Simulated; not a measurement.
# CuCrS2, a composed functional: a self-consistent calculation at fixed positions

Program: an electronic-structure code (development build), plane waves with its own PAW datasets. The cell is strained, with displaced atoms. It was generated, and needn't be a real material.

## Input

Lengths are in Å, energies in eV and positions fractional. Keys for the starting density, mixing and convergence are left out.

```yaml
crystal:
  lattice:
    - [3.38645, 0.043385, -0.065654]
    - [-1.655652, 3.157229, 0.106996]
    - [-0.142587, -1.965953, 6.211219]
  atoms:
    - { symbol: Cu, position: [0.171948, 0.296419, 0.449843], spin: 1.0 }
    - { symbol: Cr, position: [0.963636, 0.994083, 0.9932], spin: 3.0 }
    - { symbol: S, position: [0.247352, 0.510702, 0.799003] }
    - { symbol: S, position: [0.775212, 0.490764, 0.231747] }
kpoints:
  mp_grid: { grid: [6, 6, 3], shift: [0, 0, 0] }
magnetization:
  spin_polarized: true
scf:
  occupations: { method: fermi_dirac, width: 0.0273 }
hamiltonian:
  pseudopotentials: { kind: paw }
  xc:
    exchange: hjs_pbesol
    correlation: pbesol
    exx: { coeff: 0.34, omega: 0.186 }
basis:
  ecutwfc: 420
```

## Result

- Free energy: -11749.0860 eV per cell, -2937.2715 eV per atom (its zero depends on the PAW datasets)
- Energy extrapolated to zero smearing: -11749.0860 eV per cell
- Valence electrons: 45
- k-points at the start of the run: 56
- Spin: collinear
- Total spin moment of the cell: about 3.0 μB

Electrons near each atom are the smooth valence density's integral over a sphere (radii in Å: Cu 1.40, Cr 1.40, S 1.32). The spheres may overlap, only waves up to 11 Å⁻¹ are summed, and the values aren't ionic charges. The spin moments are the program's own, from other spheres that don't overlap.

| Atom | Electrons | Spin moment, μB |
|---|---|---|
| Cu 1 | 18.63 | -0.01 |
| Cr 2 | 13.30 | 2.85 |
| S 3 | 5.56 | -0.11 |
| S 4 | 5.49 | -0.07 |

Long-wave Fourier components of the smooth valence density, as the integral over the cell of the density times exp(-iG·r), in electrons:

| h k l | d, Å | Re | Im |
|---|---|---|---|
| 0 0 1 | 6.252 | -2.31 | -5.14 |
| 0 0 2 | 3.126 | 16.5 | 10.6 |
| 0 1 -1 | 3.106 | 17.2 | 12.1 |
| 0 1 0 | 3.053 | -0.31 | -13.7 |
| 1 0 0 | 2.975 | 16.3 | -10.8 |
| 1 -1 0 | 2.944 | 18.5 | 12.0 |
| 1 0 -1 | 2.884 | 1.70 | 15.7 |
| 1 -1 1 | 2.773 | -2.31 | -9.74 |
| 0 1 -2 | 2.572 | 1.00 | -7.93 |
| 1 -1 -1 | 2.566 | -0.35 | -4.78 |
| 1 0 1 | 2.525 | 1.77 | 10.9 |
| 0 1 1 | 2.484 | 6.77 | 14.0 |
| 1 0 -2 | 2.365 | 4.38 | -11.8 |
| 1 -1 2 | 2.260 | 8.41 | 14.7 |

This state isn't known to be the ground state. A hybrid can settle in a wrong state on a partly filled d or f shell, so these values are doubtful.
